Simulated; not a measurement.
# Ba2YbTaO6, PBE: a self-consistent calculation at fixed positions

Program: an electronic-structure code (development build), plane waves with its own PAW datasets. The cell is disordered. It was generated, and needn't be a real material.

## Input

Lengths are in Å, energies in eV and positions fractional. Keys for the starting density, mixing and convergence are left out.

```yaml
crystal:
  lattice:
    - [4.786281, 0.644316, 0.777485]
    - [1.094667, 6.194938, -0.430414]
    - [0.543483, -0.170441, 5.554296]
  atoms:
    - { symbol: Ba, position: [0.468466, 0.455404, 0.222189] }
    - { symbol: Ba, position: [0.481134, 0.927636, 0.040541] }
    - { symbol: Yb, position: [0.27648, 0.160654, 0.610993] }
    - { symbol: Ta, position: [0.15657, 0.643062, 0.799272] }
    - { symbol: O, position: [0.996896, 0.206511, 0.031119] }
    - { symbol: O, position: [0.004263, 0.863672, 0.363234] }
    - { symbol: O, position: [0.833955, 0.06811, 0.228972] }
    - { symbol: O, position: [0.930073, 0.019182, 0.835815] }
    - { symbol: O, position: [0.994367, 0.465504, 0.118619] }
    - { symbol: O, position: [0.95614, 0.425158, 0.437497] }
kpoints:
  mp_grid: { grid: [4, 3, 4], shift: [0.0, 0.5, 0.5] }
magnetization:
  spin_polarized: false
scf:
  occupations: { method: fermi_dirac }
  lower_state_search: "off"
hamiltonian:
  pseudopotentials: { kind: paw }
  xc: pbe
basis:
  ecutwfc: 420
```

## Result

- Free energy: -39015.7140 eV per cell, -3901.5714 eV per atom (its zero depends on the PAW datasets)
- Energy extrapolated to zero smearing: -39015.5827 eV per cell
- Valence electrons: 93
- k-points at the start of the run: 24
- Spin: not polarised

Electrons near each atom are the smooth valence density's integral over a sphere (radii in Å: Ba 1.40, Yb 1.40, Ta 1.40, O 0.95). The spheres may overlap, only waves up to 11 Å⁻¹ are summed, and the values aren't ionic charges.

| Atom | Electrons |
|---|---|
| Ba 1 | 7.62 |
| Ba 2 | 7.60 |
| Yb 3 | 22.20 |
| Ta 4 | 10.97 |
| O 5 | 5.63 |
| O 6 | 5.44 |
| O 7 | 5.55 |
| O 8 | 5.63 |
| O 9 | 5.57 |
| O 10 | 5.46 |

Long-wave Fourier components of the smooth valence density, as the integral over the cell of the density times exp(-iG·r), in electrons:

| h k l | d, Å | Re | Im |
|---|---|---|---|
| 0 1 0 | 5.955 | 9.40 | -16.3 |
| 0 0 1 | 5.333 | -1.02 | 2.90 |
| 1 0 0 | 4.489 | 18.4 | -20.6 |
| 0 1 -1 | 4.345 | -4.30 | 2.85 |
| 1 1 0 | 4.307 | -9.46 | -0.65 |
| 1 0 1 | 4.051 | 21.8 | 12.3 |
| 0 1 1 | 3.683 | -0.67 | 16.3 |
| 1 1 1 | 3.637 | 12.6 | -7.55 |
| 1 -1 0 | 3.135 | 5.58 | -0.41 |
| 1 1 -1 | 3.123 | 11.5 | 10.7 |
| 1 -1 1 | 3.121 | -4.46 | 22.2 |
| 1 0 -1 | 3.034 | -15.3 | 12.4 |
| 0 2 0 | 2.978 | 5.90 | -13.4 |
| 1 2 0 | 2.954 | -13.6 | 11.7 |

This state isn't known to be the ground state.
